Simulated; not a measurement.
# TiP, a composed functional: a self-consistent calculation at fixed positions

Program: an electronic-structure code (development build), plane waves with its own PAW datasets. The cell is a known structure type with other elements put in, then strained and with its atoms displaced. It was generated, and needn't be a real material.

## Input

Lengths are in Å, energies in eV and positions fractional. Keys for the starting density, mixing and convergence are left out.

```yaml
crystal:
  lattice:
    - [0.02923, 2.553317, 2.428055]
    - [2.582808, -0.003822, 2.461106]
    - [2.593856, 2.597417, -0.014871]
  atoms:
    - { symbol: Ti, position: [0.032694, 0.026229, 0.015238] }
    - { symbol: P, position: [0.440109, 0.449266, 0.575996] }
kpoints:
  mp_grid: { grid: [6, 6, 6], shift: [0.5, 0.0, 0.5] }
magnetization:
  spin_polarized: false
scf:
  occupations: { method: gaussian, width: 0.0254 }
  lower_state_search: "off"
hamiltonian:
  pseudopotentials: { kind: paw }
  xc:
    exchange: { pbe: { weight: 1.0, kappa: 0.465, mu: 0.2221 } }
    correlation: { pbe: { weight: 1.0, beta: 0.0411 } }
basis:
  ecutwfc: 420
```

## Result

- Free energy: -3255.8768 eV per cell, -1627.9384 eV per atom (its zero depends on the PAW datasets)
- Energy extrapolated to zero smearing: -3255.8761 eV per cell
- Valence electrons: 17
- k-points at the start of the run: 108
- Spin: not polarised

Electrons near each atom are the smooth valence density's integral over a sphere (radii in Å: Ti 1.40, P 1.39). The spheres may overlap, only waves up to 11 Å⁻¹ are summed, and the values aren't ionic charges.

| Atom | Electrons |
|---|---|
| Ti 1 | 11.25 |
| P 2 | 5.05 |

Long-wave Fourier components of the smooth valence density, as its integral over the cell times exp(-iG·r), in electrons:

| h k l | d, Å | Re | Im |
|---|---|---|---|
| 0 0 1 | 2.950 | 5.61 | 0.18 |
| 0 1 0 | 2.935 | 5.41 | -1.80 |
| 1 1 1 | 2.927 | 4.68 | -3.68 |
| 1 0 0 | 2.883 | 5.36 | -2.14 |
| 1 0 1 | 2.577 | 7.37 | -2.03 |
| 0 1 1 | 2.573 | 7.41 | -1.85 |
| 1 1 0 | 2.452 | 6.32 | -1.52 |
| 1 1 2 | 1.835 | 3.82 | -2.34 |
| 1 -1 0 | 1.807 | 4.35 | -0.16 |
| 0 1 -1 | 1.793 | 4.09 | -0.21 |
| 1 2 1 | 1.782 | 3.31 | -2.32 |
| 1 0 -1 | 1.768 | 3.98 | -0.38 |
| 2 1 1 | 1.759 | 3.15 | -2.43 |
| 1 0 2 | 1.560 | 3.20 | -1.32 |

This state isn't known to be the ground state.
